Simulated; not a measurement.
# La2In2I4O2, r2SCAN with spin-orbit coupling: a self-consistent calculation at fixed positions

Program: an electronic-structure code (development build), plane waves with its own PAW datasets. The cell is a known structure type with other elements put in, then strained and with its atoms displaced. It was generated, and needn't be a real material.

## Input

Lengths are in Å, energies in eV and positions fractional. Keys for the starting density, mixing and convergence are left out.

```yaml
crystal:
  lattice:
    - [4.61295, -0.002845, 0.027294]
    - [-0.002853, 4.645443, 0.016737]
    - [0.085134, 0.052055, 14.208824]
  atoms:
    - { symbol: La, position: [0.252491, 0.242292, 0.095129] }
    - { symbol: La, position: [0.774994, 0.785573, 0.921178] }
    - { symbol: In, position: [0.303768, 0.264055, 0.609089] }
    - { symbol: In, position: [0.783938, 0.748221, 0.402565] }
    - { symbol: I, position: [0.211862, 0.295548, 0.422945] }
    - { symbol: I, position: [0.727849, 0.737373, 0.591953] }
    - { symbol: I, position: [0.262807, 0.243023, 0.792097] }
    - { symbol: I, position: [0.753125, 0.779276, 0.215809] }
    - { symbol: O, position: [0.743213, 0.237534, 0.996373] }
    - { symbol: O, position: [0.191677, 0.7073, 0.015861] }
kpoints:
  mp_grid: { grid: [4, 4, 2], shift: [0.0, 0.0, 0.0] }
magnetization:
  noncollinear: true
  spin_orbit: true
scf:
  occupations: { method: methfessel_paxton, width: 0.0839 }
hamiltonian:
  pseudopotentials: { kind: paw_fr }
  xc: r2scan
basis:
  ecutwfc: 500
```

## Result

- Free energy: -54915.5724 eV per cell, -5491.5572 eV per atom (its zero depends on the PAW datasets)
- Energy extrapolated to zero smearing: -54915.5726 eV per cell
- Valence electrons: 128
- k-points at the start of the run: 20
- Spin: spinor wavefunctions, with every site's spin moment under 0.01 μB

Electrons near each atom are the smooth valence density's integral over a sphere (radii in Å: La 1.40, In 1.40, I 1.40, O 0.95). The spheres may overlap, only waves up to 11 Å⁻¹ are summed, and the values aren't ionic charges.

| Atom | Electrons |
|---|---|
| La 1 | 8.01 |
| La 2 | 8.07 |
| In 3 | 11.59 |
| In 4 | 11.58 |
| I 5 | 15.19 |
| I 6 | 15.19 |
| I 7 | 15.20 |
| I 8 | 15.19 |
| O 9 | 5.60 |
| O 10 | 5.61 |

Long-wave Fourier components of the smooth valence density, as its integral over the cell times exp(-iG·r), in electrons:

| h k l | d, Å | Re | Im |
|---|---|---|---|
| 0 0 1 | 14.208 | -11.2 | 0.52 |
| 0 0 2 | 7.104 | 13.6 | -2.20 |
| 0 0 3 | 4.736 | 0.35 | -0.69 |
| 0 1 0 | 4.645 | -1.94 | 0.00 |
| 1 0 0 | 4.613 | 2.01 | 0.93 |
| 0 1 1 | 4.425 | 24.3 | -1.43 |
| 0 1 -1 | 4.406 | -12.1 | -0.48 |
| 1 0 1 | 4.403 | 18.4 | -6.81 |
| 1 0 -1 | 4.372 | -14.6 | 6.32 |
| 0 1 2 | 3.901 | 0.82 | -0.98 |
| 1 0 2 | 3.890 | 8.00 | 8.82 |
| 0 1 -2 | 3.875 | -11.2 | 0.70 |
| 1 0 -2 | 3.848 | -0.58 | -8.15 |
| 0 0 4 | 3.552 | -9.41 | 2.78 |

This state isn't known to be the ground state.
